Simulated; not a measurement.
# Br8Ge4, r2SCAN: a self-consistent calculation at fixed positions

Program: an electronic-structure code (development build), plane waves with its own PAW datasets. The cell is a known structure type with other elements put in, at an estimated volume. It was generated, and needn't be a real material. It carries a charge of +2 e.

## Input

Lengths are in Å, energies in eV and positions fractional. Keys for the starting density, mixing and convergence are left out.

```yaml
crystal:
  lattice:
    - [7.839622, 0.0, 0.0]
    - [0.0, 9.262082, 0.0]
    - [0.0, 0.0, 4.456503]
  atoms:
    - { symbol: Br, position: [0.022, 0.845, 0.25] }
    - { symbol: Br, position: [0.978, 0.155, 0.75] }
    - { symbol: Br, position: [0.522, 0.655, 0.25] }
    - { symbol: Br, position: [0.478, 0.345, 0.75] }
    - { symbol: Br, position: [0.644, 0.075, 0.25] }
    - { symbol: Br, position: [0.356, 0.925, 0.75] }
    - { symbol: Br, position: [0.144, 0.425, 0.25] }
    - { symbol: Br, position: [0.856, 0.575, 0.75] }
    - { symbol: Ge, position: [0.231, 0.074, 0.25] }
    - { symbol: Ge, position: [0.769, 0.926, 0.75] }
    - { symbol: Ge, position: [0.731, 0.426, 0.25] }
    - { symbol: Ge, position: [0.269, 0.574, 0.75] }
kpoints:
  mp_grid: { grid: [3, 2, 4], shift: [0.5, 0.5, 0.5] }
magnetization:
  spin_polarized: false
scf:
  occupations: { method: fermi_dirac }
  lower_state_search: "off"
hamiltonian:
  pseudopotentials: { kind: paw }
  xc: r2scan
total_charge: 2
basis:
  ecutwfc: 500
```

## Result

- Free energy: -39567.7110 eV per cell, -3297.3092 eV per atom (its zero depends on the PAW datasets)
- Energy extrapolated to zero smearing: -39567.5296 eV per cell
- Valence electrons: 110
- k-points at the start of the run: 4
- Spin: not polarised

Electrons near each atom are the smooth valence density's integral over a sphere (radii in Å: Br 1.40, Ge 1.40). The spheres may overlap, only waves up to 11 Å⁻¹ are summed, and the values aren't ionic charges.

| Atom | Electrons |
|---|---|
| Br 1 | 5.94 |
| Br 2 | 5.94 |
| Br 3 | 5.94 |
| Br 4 | 5.94 |
| Br 5 | 5.91 |
| Br 6 | 5.91 |
| Br 7 | 5.91 |
| Br 8 | 5.91 |
| Ge 9 | 12.20 |
| Ge 10 | 12.20 |
| Ge 11 | 12.20 |
| Ge 12 | 12.20 |

Long-wave Fourier components of the smooth valence density, as the integral over the cell of the density times exp(-iG·r), in electrons:

| h k l | d, Å | Re | Im |
|---|---|---|---|
| 1 1 0 | 5.984 | 5.45 | 0.00 |
| 1 -1 0 | 5.984 | 5.45 | 0.00 |
| 0 2 0 | 4.631 | 31.5 | 0.00 |
| 0 1 1 | 4.016 | -13.1 | 0.00 |
| 0 1 -1 | 4.016 | 13.1 | 0.00 |
| 1 2 0 | 3.987 | -21.7 | 0.00 |
| 1 -2 0 | 3.987 | 21.7 | 0.00 |
| 2 0 0 | 3.920 | -29.7 | 0.00 |
| 2 1 0 | 3.610 | -7.48 | 0.00 |
| 2 -1 0 | 3.610 | 7.48 | 0.00 |
| 1 1 1 | 3.574 | -27.4 | 0.00 |
| 1 1 -1 | 3.574 | 27.4 | 0.00 |
| 1 -1 1 | 3.574 | -27.4 | 0.00 |
| 1 -1 -1 | 3.574 | 27.4 | 0.00 |

This state isn't known to be the ground state.
